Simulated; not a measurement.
# Sn2Zr2F12, PBE: a self-consistent calculation at fixed positions

Program: an electronic-structure code (development build), plane waves with its own PAW datasets. The cell matches entry 1567866 of the Crystallography Open Database, at 1.015 times its volume per atom.

## Input

Lengths are in Å, energies in eV and positions fractional. Keys for the starting density, mixing and convergence are left out.

```yaml
crystal:
  lattice:
    - [6.645531, 0.0, 0.0]
    - [0.0, 5.277005, 0.0]
    - [-2.885492, 0.0, 6.408843]
  atoms:
    - { symbol: Sn, position: [0.75, 0.031, 0.25] }
    - { symbol: Sn, position: [0.25, 0.969, 0.75] }
    - { symbol: Zr, position: [0.75, 0.48265, 0.75] }
    - { symbol: Zr, position: [0.25, 0.51735, 0.25] }
    - { symbol: F, position: [0.6795, 0.205, 0.9173] }
    - { symbol: F, position: [0.8205, 0.205, 0.5827] }
    - { symbol: F, position: [0.3205, 0.795, 0.0827] }
    - { symbol: F, position: [0.1795, 0.795, 0.4173] }
    - { symbol: F, position: [0.9184, 0.6849, 0.0332] }
    - { symbol: F, position: [0.5816, 0.6849, 0.4668] }
    - { symbol: F, position: [0.0816, 0.3151, 0.9668] }
    - { symbol: F, position: [0.4184, 0.3151, 0.5332] }
    - { symbol: F, position: [0.5101, 0.6842, 0.8082] }
    - { symbol: F, position: [0.9899, 0.6842, 0.6918] }
    - { symbol: F, position: [0.4899, 0.3158, 0.1918] }
    - { symbol: F, position: [0.0101, 0.3158, 0.3082] }
kpoints:
  mp_grid: { grid: [3, 4, 3], shift: [0.5, 0.0, 0.0] }
magnetization:
  spin_polarized: false
scf:
  occupations: { method: fermi_dirac }
  lower_state_search: "off"
hamiltonian:
  pseudopotentials: { kind: paw }
  xc: pbe
basis:
  ecutwfc: 420
```

## Result

- Free energy: -30133.9671 eV per cell, -1883.3729 eV per atom (its zero depends on the PAW datasets)
- Energy extrapolated to zero smearing: -30133.9671 eV per cell
- Valence electrons: 136
- k-points at the start of the run: 15
- Spin: not polarised

Electrons near each atom are the smooth valence density's integral over a sphere (radii in Å: Sn 1.40, Zr 1.40, F 0.96). The spheres may overlap, only waves up to 11 Å⁻¹ are summed, and the values aren't ionic charges.

| Atom | Electrons |
|---|---|
| Sn 1 | 11.95 |
| Sn 2 | 11.95 |
| Zr 3 | 10.17 |
| Zr 4 | 10.17 |
| F 5 | 6.73 |
| F 6 | 6.73 |
| F 7 | 6.73 |
| F 8 | 6.73 |
| F 9 | 6.73 |
| F 10 | 6.73 |
| F 11 | 6.73 |
| F 12 | 6.73 |
| F 13 | 6.74 |
| F 14 | 6.74 |
| F 15 | 6.74 |
| F 16 | 6.74 |

Long-wave Fourier components of the smooth valence density, as its integral over the cell times exp(-iG·r), in electrons:

| h k l | d, Å | Re | Im |
|---|---|---|---|
| 1 0 -1 | 5.732 | 9.48 | 0.00 |
| 0 1 0 | 5.277 | -9.39 | 0.00 |
| 0 1 1 | 4.074 | -6.64 | 0.00 |
| 0 1 -1 | 4.074 | 6.64 | 0.00 |
| 1 1 0 | 3.979 | 14.0 | 0.00 |
| 1 -1 0 | 3.979 | -14.0 | 0.00 |
| 1 1 -1 | 3.882 | -37.2 | 0.00 |
| 1 -1 -1 | 3.882 | -37.2 | 0.00 |
| 1 0 1 | 3.708 | -2.00 | 0.00 |
| 0 0 2 | 3.204 | -13.9 | 0.00 |
| 1 1 1 | 3.034 | 17.9 | 0.00 |
| 1 -1 1 | 3.034 | 17.9 | 0.00 |
| 2 0 0 | 3.030 | -8.52 | 0.00 |
| 1 1 -2 | 2.908 | -15.1 | 0.00 |

This state isn't known to be the ground state.
